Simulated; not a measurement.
# NiSnF6, r2SCAN: a self-consistent calculation at fixed positions

Program: an electronic-structure code (development build), plane waves with its own PAW datasets. The cell matches entry 1537436 of the Crystallography Open Database, at 1.048 times its volume per atom.

## Input

Lengths are in Å, energies in eV and positions fractional. Keys for the starting density, mixing and convergence are left out.

```yaml
crystal:
  lattice:
    - [2.61636849, 1.51055669, 4.65956336]
    - [-2.61636849, 1.51055669, 4.65956336]
    - [0.0, -3.02112354, 4.65956336]
  atoms:
    - { symbol: Ni, position: [0.5, 0.5, 0.5] }
    - { symbol: Sn, position: [0.0, 0.0, 0.0] }
    - { symbol: F, position: [0.421, 0.809, 0.019] }
    - { symbol: F, position: [0.019, 0.421, 0.809] }
    - { symbol: F, position: [0.809, 0.019, 0.421] }
    - { symbol: F, position: [0.579, 0.191, 0.981] }
    - { symbol: F, position: [0.981, 0.579, 0.191] }
    - { symbol: F, position: [0.191, 0.981, 0.579] }
kpoints:
  mp_grid: { grid: [4, 4, 4], shift: [0.0, 0.0, 0.0] }
magnetization:
  spin_polarized: true
scf:
  occupations: { method: fermi_dirac, width: 0.0751 }
hamiltonian:
  pseudopotentials: { kind: paw }
  xc: r2scan
basis:
  ecutwfc: 500
```

## Result

- Free energy: -16742.8247 eV per cell, -2092.8531 eV per atom (its zero depends on the PAW datasets)
- Energy extrapolated to zero smearing: -16742.8247 eV per cell
- Valence electrons: 74
- k-points at the start of the run: 14
- Spin: collinear
- Total spin moment of the cell: about 2.0 μB

Electrons near each atom are the smooth valence density's integral over a sphere (radii in Å: Ni 1.38, Sn 1.40, F 0.96). The spheres may overlap, only waves up to 11 Å⁻¹ are summed, and the values aren't ionic charges. The spin moments are the program's own, from other spheres that don't overlap.

| Atom | Electrons | Spin moment, μB |
|---|---|---|
| Ni 1 | 16.34 | 1.81 |
| Sn 2 | 12.71 | 0.00 |
| F 3 | 6.71 | 0.03 |
| F 4 | 6.71 | 0.03 |
| F 5 | 6.71 | 0.03 |
| F 6 | 6.71 | 0.03 |
| F 7 | 6.71 | 0.03 |
| F 8 | 6.71 | 0.03 |

Long-wave Fourier components of the smooth valence density, as its integral over the cell times exp(-iG·r), in electrons:

| h k l | d, Å | Re | Im |
|---|---|---|---|
| 1 1 1 | 4.660 | -4.69 | 0.00 |
| 0 0 1 | 4.311 | 1.00 | 0.00 |
| 0 1 0 | 4.311 | 1.00 | 0.00 |
| 1 0 0 | 4.311 | 1.00 | 0.00 |
| 1 1 0 | 3.802 | 19.8 | 0.00 |
| 0 1 1 | 3.802 | 19.8 | 0.00 |
| 1 0 1 | 3.802 | 19.8 | 0.00 |
| 1 1 2 | 2.767 | 23.9 | 0.00 |
| 1 2 1 | 2.767 | 23.9 | 0.00 |
| 2 1 1 | 2.767 | 23.9 | 0.00 |
| 0 1 -1 | 2.616 | 6.19 | 0.00 |
| 1 0 -1 | 2.616 | 6.19 | 0.00 |
| 1 -1 0 | 2.616 | 6.19 | 0.00 |
| 1 2 2 | 2.379 | -9.90 | 0.00 |

This state isn't known to be the ground state.
